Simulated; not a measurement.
# S8Tl4Au2P2, PBE: a self-consistent calculation at fixed positions

Program: an electronic-structure code (development build), plane waves with its own PAW datasets. The cell is strained, with displaced atoms. It was generated, and needn't be a real material.

## Input

Lengths are in Å, energies in eV and positions fractional. Keys for the starting density, mixing and convergence are left out.

```yaml
crystal:
  lattice:
    - [6.396162, -0.070957, -0.017974]
    - [-0.073264, 6.786662, 0.15237]
    - [-0.635196, 0.216329, 9.474357]
  atoms:
    - { symbol: S, position: [0.873178, 0.504135, 0.233296] }
    - { symbol: S, position: [0.10903, 0.985791, 0.773496] }
    - { symbol: S, position: [0.105151, 0.508886, 0.776536] }
    - { symbol: S, position: [0.887258, 0.997767, 0.224854] }
    - { symbol: Tl, position: [0.423747, 0.244645, 0.14818] }
    - { symbol: Tl, position: [0.570065, 0.759417, 0.837982] }
    - { symbol: S, position: [0.29384, 0.257039, 0.508501] }
    - { symbol: S, position: [0.692545, 0.763836, 0.488594] }
    - { symbol: Au, position: [0.015642, 0.509011, 0.996684] }
    - { symbol: Au, position: [0.993696, 0.984967, 0.995501] }
    - { symbol: P, position: [0.275494, 0.259997, 0.727925] }
    - { symbol: P, position: [0.732635, 0.76163, 0.271777] }
    - { symbol: Tl, position: [0.7787, 0.243248, 0.54136] }
    - { symbol: Tl, position: [0.215088, 0.756721, 0.456566] }
    - { symbol: S, position: [0.570253, 0.260024, 0.853611] }
    - { symbol: S, position: [0.43264, 0.738678, 0.149431] }
kpoints:
  mp_grid: { grid: [3, 3, 2], shift: [0.0, 0.0, 0.0] }
magnetization:
  spin_polarized: false
scf:
  occupations: { method: fermi_dirac }
  lower_state_search: "off"
hamiltonian:
  pseudopotentials: { kind: paw }
  xc: pbe
basis:
  ecutwfc: 420
```

## Result

- Free energy: -80807.9658 eV per cell, -5050.4979 eV per atom (its zero depends on the PAW datasets)
- Energy extrapolated to zero smearing: -80807.9645 eV per cell
- Valence electrons: 148
- k-points at the start of the run: 10
- Spin: not polarised

Electrons near each atom are the smooth valence density's integral over a sphere (radii in Å: S 1.32, Tl 1.40, Au 1.40, P 1.39). The spheres may overlap, only waves up to 11 Å⁻¹ are summed, and the values aren't ionic charges.

| Atom | Electrons |
|---|---|
| S 1 | 5.45 |
| S 2 | 5.44 |
| S 3 | 5.55 |
| S 4 | 5.67 |
| Tl 5 | 11.12 |
| Tl 6 | 11.12 |
| S 7 | 5.32 |
| S 8 | 5.34 |
| Au 9 | 17.89 |
| Au 10 | 17.91 |
| P 11 | 5.13 |
| P 12 | 5.60 |
| Tl 13 | 11.13 |
| Tl 14 | 11.14 |
| S 15 | 5.27 |
| S 16 | 5.27 |

Long-wave Fourier components of the smooth valence density, as the integral over the cell of the density times exp(-iG·r), in electrons:

| h k l | d, Å | Re | Im |
|---|---|---|---|
| 0 0 1 | 9.466 | 23.8 | 1.10 |
| 0 1 0 | 6.780 | 1.47 | 3.55 |
| 1 0 0 | 6.380 | 20.1 | -0.70 |
| 0 1 1 | 5.632 | 2.29 | 1.76 |
| 1 0 -1 | 5.468 | 14.4 | -2.02 |
| 0 1 -1 | 5.400 | -3.69 | 1.85 |
| 1 0 1 | 5.129 | 20.6 | -0.96 |
| 0 0 2 | 4.733 | 24.1 | 1.73 |
| 1 -1 0 | 4.691 | -0.05 | -0.09 |
| 1 1 0 | 4.603 | 0.16 | 5.64 |
| 1 -1 -1 | 4.346 | 19.5 | -0.26 |
| 1 1 -1 | 4.172 | -18.3 | 4.14 |
| 1 1 1 | 4.108 | -4.59 | 4.60 |
| 1 -1 1 | 4.073 | 3.40 | -1.96 |

This state isn't known to be the ground state.
